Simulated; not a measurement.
# Ru4Ni2F2O6, r2SCAN: a self-consistent calculation at fixed positions

Program: an electronic-structure code (development build), plane waves with its own PAW datasets. The cell is a slab in vacuum. It was generated, and needn't be a real material.

## Input

Lengths are in Å, energies in eV and positions fractional. Keys for the starting density, mixing and convergence are left out.

```yaml
crystal:
  lattice:
    - [3.286269, 0.0, 0.0]
    - [-0.022679, -11.274541, 0.0]
    - [0.0, 0.0, 15.968515]
  atoms:
    - { symbol: Ru, position: [0.267063, 0.106939, 0.155085] }
    - { symbol: Ru, position: [0.777335, 0.883341, 0.050102] }
    - { symbol: Ru, position: [0.274795, 0.38875, 0.164235] }
    - { symbol: Ru, position: [0.753282, 0.612937, 0.051572] }
    - { symbol: Ni, position: [0.715947, 0.273702, 0.056796] }
    - { symbol: Ni, position: [0.249399, 0.716326, 0.161239] }
    - { symbol: F, position: [0.740153, 0.067981, 0.052447] }
    - { symbol: F, position: [0.250899, 0.914844, 0.155642] }
    - { symbol: O, position: [0.277727, 0.237854, 0.044715] }
    - { symbol: O, position: [0.739034, 0.237505, 0.159319] }
    - { symbol: O, position: [0.754603, 0.747713, 0.163186] }
    - { symbol: O, position: [0.261562, 0.750434, 0.047767] }
    - { symbol: O, position: [0.76868, 0.419991, 0.045157] }
    - { symbol: O, position: [0.269717, 0.575575, 0.156994] }
kpoints:
  mp_grid: { grid: [6, 2, 1], shift: [0.0, 0.0, 0.0] }
magnetization:
  spin_polarized: false
scf:
  occupations: { method: fermi_dirac }
  lower_state_search: "off"
hamiltonian:
  pseudopotentials: { kind: paw }
  xc: r2scan
basis:
  ecutwfc: 500
```

## Result

- Free energy: -40256.5985 eV per cell, -2875.4713 eV per atom (its zero depends on the PAW datasets)
- Energy extrapolated to zero smearing: -40256.2154 eV per cell
- Valence electrons: 150
- k-points at the start of the run: 8
- Spin: not polarised

Electrons near each atom are the smooth valence density's integral over a sphere (radii in Å: Ru 1.40, Ni 1.38, F 0.96, O 0.95). The spheres may overlap, only waves up to 11 Å⁻¹ are summed, and the values aren't ionic charges.

| Atom | Electrons |
|---|---|
| Ru 1 | 14.73 |
| Ru 2 | 14.73 |
| Ru 3 | 14.69 |
| Ru 4 | 14.75 |
| Ni 5 | 20.69 |
| Ni 6 | 20.39 |
| F 7 | 6.72 |
| F 8 | 6.71 |
| O 9 | 5.95 |
| O 10 | 5.72 |
| O 11 | 5.87 |
| O 12 | 5.64 |
| O 13 | 5.66 |
| O 14 | 5.78 |

Long-wave Fourier components of the smooth valence density, as its integral over the cell times exp(-iG·r), in electrons:

| h k l | d, Å | Re | Im |
|---|---|---|---|
| 0 0 1 | 15.969 | 110 | -85.6 |
| 0 1 0 | 11.274 | -3.65 | 1.18 |
| 0 1 1 | 9.210 | 0.43 | 2.15 |
| 0 1 -1 | 9.210 | -4.04 | -3.32 |
| 0 0 2 | 7.984 | 26.6 | -106 |
| 0 1 2 | 6.516 | 2.57 | -2.27 |
| 0 1 -2 | 6.516 | 0.01 | -6.38 |
| 0 2 0 | 5.637 | -29.9 | -2.48 |
| 0 0 3 | 5.323 | -27.7 | -62.3 |
| 0 2 1 | 5.316 | -25.8 | 17.0 |
| 0 2 -1 | 5.316 | -18.1 | -17.5 |
| 0 1 3 | 4.813 | -1.91 | -7.05 |
| 0 1 -3 | 4.813 | 5.28 | -5.24 |
| 0 2 2 | 4.605 | -9.29 | 26.1 |

This state isn't known to be the ground state.
